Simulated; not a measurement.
# Cs2Sb2O4, a composed functional: a self-consistent calculation at fixed positions

Program: an electronic-structure code (development build), plane waves with its own PAW datasets. The cell is strained, with displaced atoms. It was generated, and needn't be a real material.

## Input

Lengths are in Å, energies in eV and positions fractional. Keys for the starting density, mixing and convergence are left out.

```yaml
crystal:
  lattice:
    - [4.156542, 4.898701, -0.031796]
    - [4.034175, -4.797245, 0.039291]
    - [2.974507, 0.071336, -4.761845]
  atoms:
    - { symbol: Cs, position: [0.624313, 0.33637, 0.78063] }
    - { symbol: Cs, position: [0.359648, 0.680468, 0.228511] }
    - { symbol: Sb, position: [0.090008, 0.93876, 0.756922] }
    - { symbol: Sb, position: [0.912347, 0.054222, 0.23966] }
    - { symbol: O, position: [0.752506, 0.880697, 0.730465] }
    - { symbol: O, position: [0.113868, 0.214357, 0.771714] }
    - { symbol: O, position: [0.202722, 0.111017, 0.256873] }
    - { symbol: O, position: [0.891214, 0.795918, 0.181208] }
kpoints:
  mp_grid: { grid: [3, 3, 4], shift: [0.5, 0.0, 0.5] }
magnetization:
  spin_polarized: false
scf:
  occupations: { method: fermi_dirac, width: 0.0152 }
  lower_state_search: "off"
hamiltonian:
  pseudopotentials: { kind: paw }
  xc: { exchange: r2scan, correlation: pbesol }
basis:
  ecutwfc: 500
```

## Result

- Free energy: -26689.2919 eV per cell, -3336.1615 eV per atom (its zero depends on the PAW datasets)
- Energy extrapolated to zero smearing: -26689.2919 eV per cell
- Valence electrons: 72
- k-points at the start of the run: 18
- Spin: not polarised

Electrons near each atom are the smooth valence density's integral over a sphere (radii in Å: Cs 1.40, Sb 1.40, O 0.95). The spheres may overlap, only waves up to 11 Å⁻¹ are summed, and the values aren't ionic charges.

| Atom | Electrons |
|---|---|
| Cs 1 | 6.71 |
| Cs 2 | 6.72 |
| Sb 3 | 13.74 |
| Sb 4 | 13.95 |
| O 5 | 5.62 |
| O 6 | 5.91 |
| O 7 | 5.77 |
| O 8 | 5.96 |

Long-wave Fourier components of the smooth valence density, as the integral over the cell of the density times exp(-iG·r), in electrons:

| h k l | d, Å | Re | Im |
|---|---|---|---|
| 1 0 0 | 5.685 | 22.9 | -0.44 |
| 0 1 0 | 5.612 | 28.6 | 0.92 |
| 1 0 1 | 4.855 | 2.18 | -0.92 |
| 1 -1 0 | 4.846 | 27.6 | 0.39 |
| 0 0 1 | 4.764 | 5.18 | 0.40 |
| 0 1 1 | 4.741 | 4.52 | -0.24 |
| 1 1 1 | 3.985 | 3.99 | -0.82 |
| 1 1 0 | 3.475 | 17.2 | -0.43 |
| 1 -1 1 | 3.423 | 12.8 | -1.34 |
| 1 -1 -1 | 3.373 | -8.70 | -0.96 |
| 2 0 1 | 3.120 | 30.3 | 0.87 |
| 0 1 -1 | 3.055 | -0.67 | 1.58 |
| 1 0 -1 | 3.049 | 0.21 | 2.05 |
| 0 2 1 | 3.037 | -24.0 | -0.59 |

This state isn't known to be the ground state.
